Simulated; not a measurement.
# Mo4B2, LDA: a self-consistent calculation at fixed positions

Program: an electronic-structure code (development build), plane waves with its own PAW datasets. The cell is strained, with displaced atoms. It was generated, and needn't be a real material.

## Input

Lengths are in Å, energies in eV and positions fractional. Keys for the starting density, mixing and convergence are left out.

```yaml
crystal:
  lattice:
    - [-2.792718, 2.790072, 2.387105]
    - [2.789783, -2.792546, 2.386566]
    - [2.795237, 2.795065, -2.390001]
  atoms:
    - { symbol: Mo, position: [0.689093, 0.160596, 0.848428] }
    - { symbol: Mo, position: [0.202301, 0.362135, 0.530317] }
    - { symbol: Mo, position: [0.338361, 0.843536, 0.1633] }
    - { symbol: Mo, position: [0.825041, 0.669865, 0.515465] }
    - { symbol: B, position: [0.240617, 0.242453, 0.98294] }
    - { symbol: B, position: [0.749978, 0.747501, 0.997178] }
kpoints:
  mp_grid: { grid: [5, 5, 5], shift: [0.5, 0.5, 0.5] }
magnetization:
  spin_polarized: false
scf:
  occupations: { method: fermi_dirac }
  lower_state_search: "off"
hamiltonian:
  pseudopotentials: { kind: paw }
  xc: lda
basis:
  ecutwfc: 420
```

## Result

- Free energy: -19672.5309 eV per cell, -3278.7551 eV per atom (its zero depends on the PAW datasets)
- Energy extrapolated to zero smearing: -19672.4616 eV per cell
- Valence electrons: 62
- k-points at the start of the run: 63
- Spin: not polarised

Electrons near each atom are the smooth valence density's integral over a sphere (radii in Å: Mo 1.40, B 1.15). The spheres may overlap, only waves up to 11 Å⁻¹ are summed, and the values aren't ionic charges.

| Atom | Electrons |
|---|---|
| Mo 1 | 12.96 |
| Mo 2 | 12.96 |
| Mo 3 | 12.90 |
| Mo 4 | 12.95 |
| B 5 | 3.02 |
| B 6 | 3.03 |

Long-wave Fourier components of the smooth valence density, as the integral over the cell of the density times exp(-iG·r), in electrons:

| h k l | d, Å | Re | Im |
|---|---|---|---|
| 0 0 1 | 3.951 | -4.80 | 2.68 |
| 1 -1 0 | 3.947 | -4.85 | 1.59 |
| 1 0 -1 | 3.631 | 1.40 | -0.91 |
| 0 1 -1 | 3.631 | 2.24 | 0.25 |
| 1 0 0 | 3.627 | -1.29 | 0.12 |
| 0 1 0 | 3.627 | -0.34 | 0.93 |
| 1 -1 1 | 2.793 | -14.9 | 2.28 |
| 1 -1 -1 | 2.792 | -11.3 | -1.09 |
| 1 1 -1 | 2.387 | 21.1 | -1.21 |
| 1 0 -2 | 2.215 | 14.8 | 0.82 |
| 0 1 -2 | 2.215 | -15.1 | -1.54 |
| 2 -1 -1 | 2.213 | -16.1 | 0.00 |
| 1 -2 1 | 2.213 | 13.3 | -0.61 |
| 1 0 1 | 2.212 | -13.3 | 2.04 |

This state isn't known to be the ground state.
